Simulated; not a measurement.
# Ba4Zn2P4, PBE: a self-consistent calculation at fixed positions

Program: an electronic-structure code (development build), plane waves with its own PAW datasets. The cell is strained, with displaced atoms. It was generated, and needn't be a real material.

## Input

Lengths are in Å, energies in eV and positions fractional. Keys for the starting density, mixing and convergence are left out.

```yaml
crystal:
  lattice:
    - [-0.077329, 0.002888, 6.319161]
    - [6.891208, -0.022404, -0.081822]
    - [3.462534, 6.68685, -3.197526]
  atoms:
    - { symbol: Ba, position: [0.343357, 0.823672, 0.708304] }
    - { symbol: Ba, position: [0.608728, 0.184185, 0.27605] }
    - { symbol: Ba, position: [0.137356, 0.569322, 0.278561] }
    - { symbol: Ba, position: [0.860198, 0.4278, 0.719484] }
    - { symbol: Zn, position: [0.243646, 0.990826, 0.998276] }
    - { symbol: Zn, position: [0.754192, 0.996837, 0.991642] }
    - { symbol: P, position: [0.085422, 0.105723, 0.217742] }
    - { symbol: P, position: [0.863147, 0.924385, 0.780062] }
    - { symbol: P, position: [0.39336, 0.310405, 0.79714] }
    - { symbol: P, position: [0.614892, 0.681487, 0.223076] }
kpoints:
  mp_grid: { grid: [3, 3, 3], shift: [0.5, 0.5, 0.5] }
magnetization:
  spin_polarized: false
scf:
  occupations: { method: fermi_dirac }
  lower_state_search: "off"
hamiltonian:
  pseudopotentials: { kind: paw }
  xc: pbe
basis:
  ecutwfc: 420
```

## Result

- Free energy: -33467.8839 eV per cell, -3346.7884 eV per atom (its zero depends on the PAW datasets)
- Energy extrapolated to zero smearing: -33467.8824 eV per cell
- Valence electrons: 84
- k-points at the start of the run: 14
- Spin: not polarised

Electrons near each atom are the smooth valence density's integral over a sphere (radii in Å: Ba 1.40, Zn 1.40, P 1.39). The spheres may overlap, only waves up to 11 Å⁻¹ are summed, and the values aren't ionic charges.

| Atom | Electrons |
|---|---|
| Ba 1 | 7.36 |
| Ba 2 | 7.37 |
| Ba 3 | 7.39 |
| Ba 4 | 7.40 |
| Zn 5 | 11.25 |
| Zn 6 | 11.39 |
| P 7 | 4.40 |
| P 8 | 4.50 |
| P 9 | 4.43 |
| P 10 | 4.41 |

Long-wave Fourier components of the smooth valence density, as its integral over the cell times exp(-iG·r), in electrons:

| h k l | d, Å | Re | Im |
|---|---|---|---|
| 0 0 1 | 6.699 | 19.6 | 0.35 |
| 0 1 0 | 6.143 | 18.2 | -0.23 |
| 0 1 1 | 6.111 | 19.6 | 1.29 |
| 1 0 0 | 5.716 | 0.32 | -0.21 |
| 1 0 -1 | 5.713 | 1.67 | -0.14 |
| 1 -1 -1 | 4.713 | 4.29 | 1.25 |
| 1 1 0 | 4.601 | 2.68 | 0.68 |
| 1 -1 0 | 3.864 | -7.55 | -0.50 |
| 1 -1 -2 | 3.846 | 7.90 | -1.30 |
| 1 1 -1 | 3.800 | -6.63 | -0.16 |
| 1 1 1 | 3.786 | 7.73 | 1.63 |
| 0 1 -1 | 3.759 | 22.0 | -1.27 |
| 0 1 2 | 3.737 | 23.6 | 2.09 |
| 1 0 1 | 3.648 | -0.17 | 0.87 |

This state isn't known to be the ground state.
